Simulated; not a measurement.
# Ca8Cd4P8Zn, r2SCAN: a self-consistent calculation at fixed positions

Program: an electronic-structure code (development build), plane waves with its own PAW datasets. The cell is a crystal's, with a point defect. It was generated, and needn't be a real material.

## Input

Lengths are in Å, energies in eV and positions fractional. Keys for the starting density, mixing and convergence are left out.

```yaml
crystal:
  lattice:
    - [8.574985, -0.009249, -0.270394]
    - [2.152607, -8.445404, -0.046748]
    - [0.227029, 0.018274, -6.903601]
  atoms:
    - { symbol: Ca, position: [0.141051, 0.39935, 0.433] }
    - { symbol: Ca, position: [0.647377, 0.385328, 0.411565] }
    - { symbol: Ca, position: [0.33853, 0.591327, 0.926978] }
    - { symbol: Ca, position: [0.842693, 0.603147, 0.929556] }
    - { symbol: Ca, position: [0.222328, 0.068558, 0.785785] }
    - { symbol: Ca, position: [0.740613, 0.073315, 0.783958] }
    - { symbol: Ca, position: [0.272024, 0.932277, 0.276057] }
    - { symbol: Ca, position: [0.766519, 0.924215, 0.258261] }
    - { symbol: Cd, position: [0.057312, 0.795649, 0.613167] }
    - { symbol: Cd, position: [0.546318, 0.802918, 0.619818] }
    - { symbol: Cd, position: [0.447444, 0.182921, 0.097338] }
    - { symbol: Cd, position: [0.974813, 0.186882, 0.104453] }
    - { symbol: P, position: [0.031015, 0.878739, 0.97601] }
    - { symbol: P, position: [0.524691, 0.883335, 0.985222] }
    - { symbol: P, position: [0.471325, 0.13328, 0.487141] }
    - { symbol: P, position: [0.961257, 0.129294, 0.495491] }
    - { symbol: P, position: [0.168846, 0.355089, 0.016155] }
    - { symbol: P, position: [0.654653, 0.364828, 0.009183] }
    - { symbol: P, position: [0.345062, 0.627478, 0.505776] }
    - { symbol: P, position: [0.835602, 0.631096, 0.494705] }
    - { symbol: Zn, position: [0.94384, 0.316112, 0.740081] }
kpoints:
  mp_grid: { grid: [2, 2, 3], shift: [0.5, 0.5, 0.0] }
magnetization:
  spin_polarized: false
scf:
  occupations: { method: fermi_dirac, width: 0.1387 }
  lower_state_search: "off"
hamiltonian:
  pseudopotentials: { kind: paw }
  xc: r2scan
basis:
  ecutwfc: 500
```

## Result

- Free energy: -57063.3564 eV per cell, -2717.3027 eV per atom (its zero depends on the PAW datasets)
- Energy extrapolated to zero smearing: -57063.2257 eV per cell
- Valence electrons: 212
- k-points at the start of the run: 6
- Spin: not polarised

Electrons near each atom are the smooth valence density's integral over a sphere (radii in Å: Ca 1.40, Cd 1.40, P 1.39, Zn 1.40). The spheres may overlap, only waves up to 11 Å⁻¹ are summed, and the values aren't ionic charges.

| Atom | Electrons |
|---|---|
| Ca 1 | 8.41 |
| Ca 2 | 8.39 |
| Ca 3 | 8.36 |
| Ca 4 | 8.40 |
| Ca 5 | 8.52 |
| Ca 6 | 8.49 |
| Ca 7 | 8.44 |
| Ca 8 | 8.43 |
| Cd 9 | 18.79 |
| Cd 10 | 18.77 |
| Cd 11 | 18.84 |
| Cd 12 | 18.86 |
| P 13 | 4.53 |
| P 14 | 4.53 |
| P 15 | 4.40 |
| P 16 | 4.57 |
| P 17 | 4.54 |
| P 18 | 4.44 |
| P 19 | 4.44 |
| P 20 | 4.40 |
| Zn 21 | 11.44 |

Long-wave Fourier components of the smooth valence density, as the integral over the cell of the density times exp(-iG·r), in electrons:

| h k l | d, Å | Re | Im |
|---|---|---|---|
| 0 1 0 | 8.443 | 26.3 | -10.9 |
| 1 0 0 | 8.294 | 11.5 | -0.18 |
| 0 0 1 | 6.893 | 3.67 | 12.9 |
| 1 1 0 | 6.822 | -2.75 | -12.6 |
| 1 0 1 | 5.475 | -4.26 | 8.70 |
| 0 1 -1 | 5.353 | 32.9 | -31.0 |
| 0 1 1 | 5.326 | -22.5 | -40.3 |
| 1 -1 0 | 5.297 | -6.27 | 7.27 |
| 1 0 -1 | 5.143 | 2.79 | -11.2 |
| 1 1 1 | 4.970 | 6.13 | 1.77 |
| 1 1 -1 | 4.736 | -11.8 | -1.94 |
| 1 -1 1 | 4.292 | -3.16 | -9.62 |
| 0 2 0 | 4.221 | -30.8 | 2.98 |
| 1 2 0 | 4.207 | -11.5 | 2.71 |

This state isn't known to be the ground state.
